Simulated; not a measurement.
# Ga2CdS4, PBE: a self-consistent calculation at fixed positions

Program: an electronic-structure code (development build), plane waves with its own PAW datasets. The cell is strained, with displaced atoms. It was generated, and needn't be a real material.

## Input

Lengths are in Å, energies in eV and positions fractional. Keys for the starting density, mixing and convergence are left out.

```yaml
crystal:
  lattice:
    - [-0.001127, 5.492635, 0.06884]
    - [5.632071, -0.001127, -0.004235]
    - [2.819298, 2.683568, -4.956636]
  atoms:
    - { symbol: Ga, position: [0.550939, 0.501455, 0.998366] }
    - { symbol: Ga, position: [0.720955, 0.220587, 0.524502] }
    - { symbol: Cd, position: [0.999462, 0.964185, 0.027834] }
    - { symbol: S, position: [0.390129, 0.40677, 0.750727] }
    - { symbol: S, position: [0.596539, 0.114296, 0.263613] }
    - { symbol: S, position: [0.901973, 0.874917, 0.678603] }
    - { symbol: S, position: [0.149426, 0.623094, 0.254874] }
kpoints:
  mp_grid: { grid: [4, 4, 4], shift: [0.0, 0.0, 0.0] }
magnetization:
  spin_polarized: false
scf:
  occupations: { method: fermi_dirac }
  lower_state_search: "off"
hamiltonian:
  pseudopotentials: { kind: paw }
  xc: pbe
basis:
  ecutwfc: 420
```

## Result

- Free energy: -19432.4600 eV per cell, -2776.0657 eV per atom (its zero depends on the PAW datasets)
- Energy extrapolated to zero smearing: -19432.4600 eV per cell
- Valence electrons: 70
- k-points at the start of the run: 36
- Spin: not polarised

Electrons near each atom are the smooth valence density's integral over a sphere (radii in Å: Ga 1.40, Cd 1.40, S 1.32). The spheres may overlap, only waves up to 11 Å⁻¹ are summed, and the values aren't ionic charges.

| Atom | Electrons |
|---|---|
| Ga 1 | 12.32 |
| Ga 2 | 12.16 |
| Cd 3 | 18.91 |
| S 4 | 5.34 |
| S 5 | 5.45 |
| S 6 | 5.40 |
| S 7 | 5.42 |

Long-wave Fourier components of the smooth valence density, as the integral over the cell of the density times exp(-iG·r), in electrons:

| h k l | d, Å | Re | Im |
|---|---|---|---|
| 0 0 1 | 4.988 | 14.4 | -1.58 |
| 0 1 1 | 4.908 | 3.82 | 9.49 |
| 0 1 0 | 4.901 | 7.04 | -6.00 |
| 1 0 0 | 4.862 | 3.64 | 12.8 |
| 1 0 1 | 4.761 | 4.51 | -10.8 |
| 1 -1 0 | 3.933 | 14.6 | -6.55 |
| 1 1 1 | 3.931 | 15.4 | -4.48 |
| 1 -1 -1 | 3.117 | 30.5 | -12.9 |
| 1 1 0 | 3.113 | 31.7 | 14.5 |
| 1 1 2 | 3.062 | 31.9 | -13.9 |
| 1 -1 1 | 3.060 | 29.7 | 1.44 |
| 1 0 -1 | 2.876 | 7.08 | -4.20 |
| 0 1 2 | 2.865 | 5.37 | -11.3 |
| 0 1 -1 | 2.861 | -0.39 | 13.3 |

This state isn't known to be the ground state.
